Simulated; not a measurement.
# Au2SrGe2PLiS4Zn, r2SCAN: a self-consistent calculation at fixed positions

Program: an electronic-structure code (development build), plane waves with its own PAW datasets. The cell is a stack of two films. It was generated, and needn't be a real material.

## Input

Lengths are in Å, energies in eV and positions fractional. Keys for the starting density, mixing and convergence are left out.

```yaml
crystal:
  lattice:
    - [5.856366, 0.055768, 0.100565]
    - [-0.056935, -5.924564, 0.004039]
    - [0.133675, -0.005259, 7.930484]
  atoms:
    - { symbol: Au, position: [0.893354, 0.993807, 0.164638] }
    - { symbol: Au, position: [0.901987, 0.449588, 0.188019] }
    - { symbol: Sr, position: [0.415483, 0.68284, 0.171163] }
    - { symbol: Ge, position: [0.587655, 0.216689, 0.092918] }
    - { symbol: Ge, position: [0.181597, 0.158732, 0.291969] }
    - { symbol: P, position: [0.350534, 0.746078, 0.876497] }
    - { symbol: Li, position: [0.299556, 0.25412, 0.67061] }
    - { symbol: S, position: [0.640564, 0.091052, 0.496468] }
    - { symbol: S, position: [0.071791, 0.978354, 0.783744] }
    - { symbol: S, position: [0.02217, 0.469441, 0.507427] }
    - { symbol: S, position: [0.522638, 0.560626, 0.778913] }
    - { symbol: Zn, position: [0.809624, 0.753339, 0.643246] }
kpoints:
  mp_grid: { grid: [3, 3, 3], shift: [0.5, 0.0, 0.0] }
magnetization:
  spin_polarized: false
scf:
  occupations: { method: methfessel_paxton, width: 0.0519 }
  lower_state_search: "off"
hamiltonian:
  pseudopotentials: { kind: paw }
  xc: r2scan
basis:
  ecutwfc: 500
```

## Result

- Free energy: -46399.1098 eV per cell, -3866.5925 eV per atom (its zero depends on the PAW datasets)
- Energy extrapolated to zero smearing: -46399.1089 eV per cell
- Valence electrons: 120
- k-points at the start of the run: 14
- Spin: not polarised

Electrons near each atom are the smooth valence density's integral over a sphere (radii in Å: Au 1.40, Sr 1.40, Ge 1.40, P 1.39, Li 1.40, S 1.32, Zn 1.40). The spheres may overlap, only waves up to 11 Å⁻¹ are summed, and the values aren't ionic charges.

| Atom | Electrons |
|---|---|
| Au 1 | 18.11 |
| Au 2 | 17.96 |
| Sr 3 | 8.21 |
| Ge 4 | 13.02 |
| Ge 5 | 13.06 |
| P 6 | 5.60 |
| Li 7 | 2.92 |
| S 8 | 5.11 |
| S 9 | 5.32 |
| S 10 | 5.25 |
| S 11 | 6.01 |
| Zn 12 | 11.37 |

Long-wave Fourier components of the smooth valence density, as its integral over the cell times exp(-iG·r), in electrons:

| h k l | d, Å | Re | Im |
|---|---|---|---|
| 0 0 1 | 7.927 | 13.4 | -34.1 |
| 0 1 0 | 5.924 | 6.77 | -9.12 |
| 1 0 0 | 5.853 | 16.7 | 17.3 |
| 1 0 1 | 4.787 | -1.90 | -10.5 |
| 0 1 1 | 4.749 | -22.6 | -9.26 |
| 0 1 -1 | 4.741 | 26.5 | -0.11 |
| 1 0 -1 | 4.634 | -10.5 | 19.8 |
| 1 -1 0 | 4.204 | 8.83 | -0.08 |
| 1 1 0 | 4.124 | -0.65 | -1.37 |
| 0 0 2 | 3.963 | -27.6 | -38.0 |
| 1 -1 1 | 3.750 | -2.88 | 10.6 |
| 1 1 1 | 3.697 | 13.8 | -0.88 |
| 1 -1 -1 | 3.679 | -13.7 | -9.99 |
| 1 1 -1 | 3.621 | 29.4 | 4.97 |

This state isn't known to be the ground state.
